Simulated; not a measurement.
# MnSn2O6, PBEsol +U: a self-consistent calculation at fixed positions

Program: an electronic-structure code (development build), plane waves with its own PAW datasets. The cell is a crystal's, with a point defect. It was generated, and needn't be a real material.

## Input

Lengths are in Å, energies in eV and positions fractional. Keys for the starting density, mixing and convergence are left out.

```yaml
crystal:
  lattice:
    - [-0.151698, -3.123684, 4.362903]
    - [2.637769, -1.636408, -4.3623]
    - [3.195014, 1.703727, 4.211439]
  atoms:
    - { symbol: Mn, position: [0.356867, 0.633946, 0.9289] }
    - { symbol: Sn, position: [0.849514, 0.161249, 0.455371] }
    - { symbol: Sn, position: [0.152361, 0.854649, 0.548995] }
    - { symbol: O, position: [0.047828, 0.5631, 0.731004] }
    - { symbol: O, position: [0.449519, 0.235208, 0.741705] }
    - { symbol: O, position: [0.786358, 0.977544, 0.749012] }
    - { symbol: O, position: [0.964019, 0.424528, 0.232062] }
    - { symbol: O, position: [0.559001, 0.786142, 0.25575] }
    - { symbol: O, position: [0.231033, 0.034052, 0.250416] }
kpoints:
  mp_grid: { grid: [4, 4, 4], shift: [0.0, 0.0, 0.0] }
magnetization:
  spin_polarized: true
  magnetic_field: -22.14
scf:
  occupations: { method: tetrahedron }
hamiltonian:
  pseudopotentials: { kind: paw }
  xc: pbesol
  hubbard:
    projectors: all-electron-ortho-atomic
    sites: [{ species: Mn, l: d, u_eff: 6.24 }]
basis:
  ecutwfc: 420
```

## Result

- Free energy: -19126.3974 eV per cell, -2125.1553 eV per atom (its zero depends on the PAW datasets)
- Valence electrons: 79
- k-points at the start of the run: 36
- Spin: collinear
- Total spin moment of the cell: about -3.0 μB

Electrons near each atom are the smooth valence density's integral over a sphere (radii in Å: Mn 1.40, Sn 1.40, O 0.95). The spheres may overlap, only waves up to 11 Å⁻¹ are summed, and the values aren't ionic charges. The spin moments are the program's own, from other spheres that don't overlap.

| Atom | Electrons | Spin moment, μB |
|---|---|---|
| Mn 1 | 13.91 | -4.02 |
| Sn 2 | 12.73 | 0.00 |
| Sn 3 | 12.81 | 0.00 |
| O 4 | 5.69 | 0.13 |
| O 5 | 5.61 | 0.22 |
| O 6 | 5.59 | 0.22 |
| O 7 | 5.59 | 0.29 |
| O 8 | 5.58 | 0.30 |
| O 9 | 5.55 | 0.32 |

Eigenvalues of the Hubbard occupation matrices (spin up; spin down):

- Mn 1 3d: 0.02 0.02 0.03 0.08 0.09; 0.87 0.90 1.00 1.00 1.00

Long-wave Fourier components of the smooth valence density, as its integral over the cell times exp(-iG·r), in electrons:

| h k l | d, Å | Re | Im |
|---|---|---|---|
| 0 0 1 | 4.839 | -9.85 | 5.57 |
| 1 0 0 | 4.487 | 6.54 | -9.76 |
| 0 1 0 | 4.460 | 6.16 | 7.54 |
| 1 -1 1 | 4.315 | 7.33 | 10.8 |
| 1 -1 0 | 4.043 | -13.3 | 11.9 |
| 0 1 -1 | 3.855 | -13.1 | 11.5 |
| 1 0 1 | 3.837 | -12.2 | -10.3 |
| 1 0 -1 | 2.925 | -17.8 | -4.48 |
| 0 1 1 | 2.902 | -18.2 | 3.55 |
| 1 -1 2 | 2.756 | -17.4 | 5.65 |
| 1 1 0 | 2.685 | 13.9 | 0.22 |
| 2 -1 1 | 2.678 | 12.5 | -0.15 |
| 1 -2 1 | 2.672 | 11.6 | 0.04 |
| 1 -1 -1 | 2.547 | 1.53 | 8.72 |

This state isn't known to be the ground state.
